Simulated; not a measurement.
# O2NiNa, HSE06: a self-consistent calculation at fixed positions

Program: an electronic-structure code (development build), plane waves with its own PAW datasets. The cell matches entry 4124638 of the Crystallography Open Database, at 0.960 times its volume per atom.

## Input

Lengths are in Å, energies in eV and positions fractional. Keys for the starting density, mixing and convergence are left out.

```yaml
crystal:
  lattice:
    - [2.6293337, 1.41086199, 0.0]
    - [2.6293337, -1.41086199, 0.0]
    - [1.93146019, 0.0, -5.16592543]
  atoms:
    - { symbol: O, position: [0.278, 0.278, 0.205] }
    - { symbol: O, position: [0.722, 0.722, 0.795] }
    - { symbol: Ni, position: [0.0, 0.0, 0.0], spin: 2.0 }
    - { symbol: Na, position: [0.5, 0.5, 0.5] }
kpoints:
  mp_grid: { grid: [7, 7, 4], shift: [0, 0, 0] }
magnetization:
  spin_polarized: true
scf:
  occupations: { method: fermi_dirac }
hamiltonian:
  pseudopotentials: { kind: paw }
  xc: hse06
basis:
  ecutwfc: 420
```

## Result

- Free energy: -8458.8914 eV per cell, -2114.7229 eV per atom (its zero depends on the PAW datasets)
- Energy extrapolated to zero smearing: -8458.8914 eV per cell
- Valence electrons: 39
- k-points at the start of the run: 60
- Spin: collinear
- Total spin moment of the cell: about 1.0 μB

Electrons near each atom are the smooth valence density's integral over a sphere (radii in Å: O 0.95, Ni 1.38, Na 1.40). The spheres may overlap, only waves up to 11 Å⁻¹ are summed, and the values aren't ionic charges. The spin moments are the program's own, from other spheres that don't overlap.

| Atom | Electrons | Spin moment, μB |
|---|---|---|
| O 1 | 5.72 | 0.04 |
| O 2 | 5.72 | 0.04 |
| Ni 3 | 18.24 | 0.89 |
| Na 4 | 8.70 | 0.00 |

Long-wave Fourier components of the smooth valence density, as its integral over the cell times exp(-iG·r), in electrons:

| h k l | d, Å | Re | Im |
|---|---|---|---|
| 0 0 1 | 5.166 | 11.2 | 0.00 |
| 1 1 1 | 2.606 | 6.75 | 0.00 |
| 0 0 2 | 2.583 | 11.8 | 0.00 |
| 1 1 0 | 2.463 | 10.9 | 0.00 |
| 0 1 0 | 2.448 | 4.61 | 0.00 |
| 1 0 0 | 2.448 | 4.61 | 0.00 |
| 0 1 1 | 2.378 | 10.4 | 0.00 |
| 1 0 1 | 2.378 | 10.4 | 0.00 |
| 1 1 2 | 2.211 | 23.6 | 0.00 |
| 0 1 -1 | 2.077 | 22.0 | 0.00 |
| 1 0 -1 | 2.077 | 22.0 | 0.00 |
| 1 1 -1 | 1.971 | 1.58 | 0.00 |
| 0 1 2 | 1.955 | 2.82 | 0.00 |
| 1 0 2 | 1.955 | 2.82 | 0.00 |

This state isn't known to be the ground state.
